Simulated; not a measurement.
# Pt4As8, r2SCAN: a self-consistent calculation at fixed positions

Program: an electronic-structure code (development build), plane waves with its own PAW datasets. The cell matches entry 5910039 of the Crystallography Open Database, at 1.041 times its volume per atom.

## Input

Lengths are in Å, energies in eV and positions fractional. Keys for the starting density, mixing and convergence are left out.

```yaml
crystal:
  lattice:
    - [6.029509, 0.0, 0.0]
    - [0.0, 6.029509, 0.0]
    - [0.0, 0.0, 6.029509]
  atoms:
    - { symbol: Pt, position: [0.0, 0.0, 0.0] }
    - { symbol: Pt, position: [0.5, 0.0, 0.5] }
    - { symbol: Pt, position: [0.5, 0.5, 0.0] }
    - { symbol: Pt, position: [0.0, 0.5, 0.5] }
    - { symbol: As, position: [0.39, 0.39, 0.39] }
    - { symbol: As, position: [0.11, 0.61, 0.89] }
    - { symbol: As, position: [0.89, 0.11, 0.61] }
    - { symbol: As, position: [0.61, 0.89, 0.11] }
    - { symbol: As, position: [0.61, 0.61, 0.61] }
    - { symbol: As, position: [0.89, 0.39, 0.11] }
    - { symbol: As, position: [0.11, 0.89, 0.39] }
    - { symbol: As, position: [0.39, 0.11, 0.89] }
kpoints:
  mp_grid: { grid: [3, 3, 3], shift: [0.0, 0.0, 0.0] }
magnetization:
  spin_polarized: false
scf:
  occupations: { method: gaussian, width: 0.0476 }
  lower_state_search: "off"
hamiltonian:
  pseudopotentials: { kind: paw }
  xc: r2scan
basis:
  ecutwfc: 500
```

## Result

- Free energy: -89070.5025 eV per cell, -7422.5419 eV per atom (its zero depends on the PAW datasets)
- Energy extrapolated to zero smearing: -89070.5025 eV per cell
- Valence electrons: 192
- k-points at the start of the run: 4
- Spin: not polarised

Electrons near each atom are the smooth valence density's integral over a sphere (radii in Å: Pt 1.40, As 1.40). The spheres may overlap, only waves up to 11 Å⁻¹ are summed, and the values aren't ionic charges.

| Atom | Electrons |
|---|---|
| Pt 1 | 17.19 |
| Pt 2 | 17.19 |
| Pt 3 | 17.19 |
| Pt 4 | 17.19 |
| As 5 | 14.31 |
| As 6 | 14.31 |
| As 7 | 14.31 |
| As 8 | 14.31 |
| As 9 | 14.31 |
| As 10 | 14.31 |
| As 11 | 14.31 |
| As 12 | 14.31 |

Long-wave Fourier components of the smooth valence density, as its integral over the cell times exp(-iG·r), in electrons:

| h k l | d, Å | Re | Im |
|---|---|---|---|
| 1 1 1 | 3.481 | 8.93 | 0.00 |
| 1 1 -1 | 3.481 | 8.93 | 0.00 |
| 1 -1 1 | 3.481 | 8.93 | 0.00 |
| 1 -1 -1 | 3.481 | 8.93 | 0.00 |
| 0 0 2 | 3.015 | 58.7 | 0.00 |
| 0 2 0 | 3.015 | 58.7 | 0.00 |
| 2 0 0 | 3.015 | 58.7 | 0.00 |
| 0 2 1 | 2.696 | 46.6 | 0.00 |
| 0 2 -1 | 2.696 | -46.6 | 0.00 |
| 1 0 2 | 2.696 | 46.6 | 0.00 |
| 1 0 -2 | 2.696 | -46.6 | 0.00 |
| 2 1 0 | 2.696 | 46.6 | 0.00 |
| 2 -1 0 | 2.696 | -46.6 | 0.00 |
| 1 1 2 | 2.462 | -33.5 | 0.00 |

This state isn't known to be the ground state.
